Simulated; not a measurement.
# Er2Rh4Ge4, a composed functional: a self-consistent calculation at fixed positions

Program: an electronic-structure code (development build), plane waves with its own PAW datasets. The cell is a slab in vacuum. It was generated, and needn't be a real material.

## Input

Lengths are in Å, energies in eV and positions fractional. Keys for the starting density, mixing and convergence are left out.

```yaml
crystal:
  lattice:
    - [4.168293, 0.0, 0.0]
    - [2.211807, -5.499455, 0.0]
    - [0.0, 0.0, 22.80696035]
  atoms:
    - { symbol: Er, position: [0.92883, 0.114847, 0.37269324] }
    - { symbol: Er, position: [0.856809, 0.379012, 0.5311419] }
    - { symbol: Rh, position: [0.719591, 0.616788, 0.40361588] }
    - { symbol: Rh, position: [0.685929, 0.922763, 0.56544896] }
    - { symbol: Rh, position: [0.207665, 0.753068, 0.48571682] }
    - { symbol: Rh, position: [0.012559, 0.064785, 0.62730676] }
    - { symbol: Ge, position: [0.305858, 0.413105, 0.41783826] }
    - { symbol: Ge, position: [0.201532, 0.675244, 0.57918048] }
    - { symbol: Ge, position: [0.520775, 0.034423, 0.46898339] }
    - { symbol: Ge, position: [0.454549, 0.311679, 0.62038978] }
kpoints:
  mp_grid: { grid: [5, 4, 1], shift: [0.0, 0.0, 0.0] }
magnetization:
  spin_polarized: false
scf:
  occupations: { method: fermi_dirac }
  lower_state_search: "off"
hamiltonian:
  pseudopotentials: { kind: paw }
  xc: { exchange: { rpbe: 0.84, pbe: 0.16 }, correlation: vwn5 }
efield:
  axis: 3
  dipole_correction: true
basis:
  ecutwfc: 420
```

## Result

- Free energy: -67534.6649 eV per cell, -6753.4665 eV per atom (its zero depends on the PAW datasets)
- Energy extrapolated to zero smearing: -67534.0657 eV per cell
- Valence electrons: 168
- k-points at the start of the run: 11
- Spin: not polarised

Electrons near each atom are the smooth valence density's integral over a sphere (radii in Å: Er 1.40, Rh 1.40, Ge 1.40). The spheres may overlap, only waves up to 11 Å⁻¹ are summed, and the values aren't ionic charges.

| Atom | Electrons |
|---|---|
| Er 1 | 20.07 |
| Er 2 | 20.17 |
| Rh 3 | 16.38 |
| Rh 4 | 16.87 |
| Rh 5 | 16.63 |
| Rh 6 | 16.55 |
| Ge 7 | 13.50 |
| Ge 8 | 14.13 |
| Ge 9 | 13.38 |
| Ge 10 | 13.44 |

Long-wave Fourier components of the smooth valence density, as its integral over the cell times exp(-iG·r), in electrons:

| h k l | d, Å | Re | Im |
|---|---|---|---|
| 0 0 1 | 22.807 | -142 | 2.98 |
| 0 0 2 | 11.403 | 79.3 | -5.11 |
| 0 0 3 | 7.602 | -10.7 | 6.15 |
| 0 0 4 | 5.702 | -33.2 | -6.58 |
| 0 1 0 | 5.500 | 7.36 | -9.36 |
| 0 1 1 | 5.346 | -2.36 | 8.66 |
| 0 1 -1 | 5.346 | -4.16 | -2.00 |
| 0 1 2 | 4.954 | -6.26 | 1.52 |
| 0 1 -2 | 4.954 | -4.76 | 18.9 |
| 0 0 5 | 4.561 | 40.6 | 6.99 |
| 0 1 3 | 4.456 | 10.7 | -12.4 |
| 0 1 -3 | 4.456 | 11.8 | -29.6 |
| 0 1 4 | 3.958 | -6.36 | 15.9 |
| 0 1 -4 | 3.958 | -10.0 | 25.1 |

This state isn't known to be the ground state.
